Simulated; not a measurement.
# LiF3Ca2, a composed functional: a self-consistent calculation at fixed positions

Program: an electronic-structure code (development build), plane waves with its own PAW datasets. The cell is a known structure type with other elements put in, at an estimated volume. It was generated, and needn't be a real material.

## Input

Lengths are in Å, energies in eV and positions fractional. Keys for the starting density, mixing and convergence are left out.

```yaml
crystal:
  lattice:
    - [2.525857, 2.381795, 0.0]
    - [2.525857, -2.381795, 0.0]
    - [1.604553, 0.0, -11.218035]
  atoms:
    - { symbol: Li, position: [0.702, 0.702, 0.495] }
    - { symbol: F, position: [0.183, 0.183, 0.503] }
    - { symbol: F, position: [0.837, 0.837, 0.323] }
    - { symbol: Ca, position: [0.312, 0.312, 0.273] }
    - { symbol: Ca, position: [0.182, 0.182, 0.719] }
    - { symbol: F, position: [0.718, 0.718, 0.662] }
kpoints:
  mp_grid: { grid: [5, 5, 2], shift: [0.5, 0.5, 0.0] }
magnetization:
  spin_polarized: false
scf:
  occupations: { method: fermi_dirac, width: 0.0948 }
  lower_state_search: "off"
hamiltonian:
  pseudopotentials: { kind: paw }
  xc: { exchange: r2scan, correlation: pbe }
basis:
  ecutwfc: 500
```

## Result

- Free energy: -6284.6876 eV per cell, -1047.4479 eV per atom (its zero depends on the PAW datasets)
- Energy extrapolated to zero smearing: -6284.6367 eV per cell
- Valence electrons: 44
- k-points at the start of the run: 18
- Spin: not polarised

Electrons near each atom are the smooth valence density's integral over a sphere (radii in Å: Li 1.40, F 0.96, Ca 1.40). The spheres may overlap, only waves up to 11 Å⁻¹ are summed, and the values aren't ionic charges.

| Atom | Electrons |
|---|---|
| Li 1 | 2.98 |
| F 2 | 6.72 |
| F 3 | 6.75 |
| Ca 4 | 8.37 |
| Ca 5 | 8.35 |
| F 6 | 6.76 |

Long-wave Fourier components of the smooth valence density, as its integral over the cell times exp(-iG·r), in electrons:

| h k l | d, Å | Re | Im |
|---|---|---|---|
| 0 0 1 | 11.218 | -19.4 | -0.34 |
| 0 0 2 | 5.609 | -12.8 | -1.51 |
| 0 0 3 | 3.739 | 10.3 | 2.38 |
| 1 0 0 | 3.449 | 3.98 | -4.01 |
| 0 1 0 | 3.449 | 3.98 | -4.01 |
| 1 0 1 | 3.391 | -3.15 | 1.31 |
| 0 1 1 | 3.391 | -3.15 | 1.31 |
| 1 0 -1 | 3.210 | -2.31 | -0.78 |
| 0 1 -1 | 3.210 | -2.31 | -0.78 |
| 1 0 2 | 3.075 | 0.74 | 2.73 |
| 0 1 2 | 3.075 | 0.74 | 2.73 |
| 1 0 -2 | 2.818 | 0.04 | -0.74 |
| 0 1 -2 | 2.818 | 0.04 | -0.74 |
| 0 0 4 | 2.804 | 10.7 | -0.26 |

This state isn't known to be the ground state.
